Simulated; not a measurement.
# RuF4, r2SCAN: a self-consistent calculation at fixed positions

Program: an electronic-structure code (development build), plane waves with its own PAW datasets. The system is an isolated atom, molecule or cluster in a periodic box.

## Input

Lengths are in Å, energies in eV and positions fractional. Keys for the starting density, mixing and convergence are left out.

```yaml
crystal:
  lattice:
    - [13.885153, 0.0, 0.0]
    - [0.0, 13.885153, 0.0]
    - [0.0, 0.0, 13.885153]
  atoms:
    - { symbol: Ru, position: [0.5, 0.5, 0.5], spin: 2 }
    - { symbol: F, position: [0.581809799, 0.581809799, 0.581809799] }
    - { symbol: F, position: [0.581809799, 0.418190201, 0.418190201] }
    - { symbol: F, position: [0.418190201, 0.581809799, 0.418190201] }
    - { symbol: F, position: [0.418190201, 0.418190201, 0.581809799] }
kpoints:
  mp_grid: { grid: [1, 1, 1], shift: [0.0, 0.0, 0.0] }
magnetization:
  spin_polarized: true
scf:
  occupations: { method: methfessel_paxton, width: 0.0487 }
hamiltonian:
  pseudopotentials: { kind: paw }
  xc: r2scan
basis:
  ecutwfc: 500
```

## Result

- Free energy: -9124.1935 eV per cell, -1824.8387 eV per atom (its zero depends on the PAW datasets)
- Energy extrapolated to zero smearing: -9124.1935 eV per cell
- Valence electrons: 44
- k-points at the start of the run: 1 (the crystal's symmetry wasn't imposed)
- Spin: collinear
- Total spin moment of the cell: about 4.0 μB

Electrons near each atom are the smooth valence density's integral over a sphere (radii in Å: Ru 1.40, F 0.96). The spheres may overlap, only waves up to 11 Å⁻¹ are summed, and the values aren't ionic charges. The spin moments are the program's own, from other spheres that don't overlap.

| Atom | Electrons | Spin moment, μB |
|---|---|---|
| Ru 1 | 14.78 | 2.30 |
| F 2 | 6.62 | 0.22 |
| F 3 | 6.62 | 0.22 |
| F 4 | 6.62 | 0.22 |
| F 5 | 6.62 | 0.22 |

Long-wave Fourier components of the smooth valence density, as its integral over the cell times exp(-iG·r), in electrons:

| h k l | d, Å | Re | Im |
|---|---|---|---|
| 0 0 1 | 13.885 | -39.5 | 0.00 |
| 0 1 0 | 13.885 | -39.5 | 0.00 |
| 1 0 0 | 13.885 | -39.5 | 0.00 |
| 0 1 1 | 9.818 | 35.6 | 0.00 |
| 0 1 -1 | 9.818 | 35.6 | 0.00 |
| 1 0 1 | 9.818 | 35.6 | 0.00 |
| 1 0 -1 | 9.818 | 35.6 | 0.00 |
| 1 1 0 | 9.818 | 35.6 | 0.00 |
| 1 -1 0 | 9.818 | 35.6 | 0.00 |
| 1 1 1 | 8.017 | -32.3 | -3.31 |
| 1 1 -1 | 8.017 | -32.3 | 3.31 |
| 1 -1 1 | 8.017 | -32.3 | 3.31 |
| 1 -1 -1 | 8.017 | -32.3 | -3.31 |
| 0 0 2 | 6.943 | 27.8 | 0.00 |

This state isn't known to be the ground state.
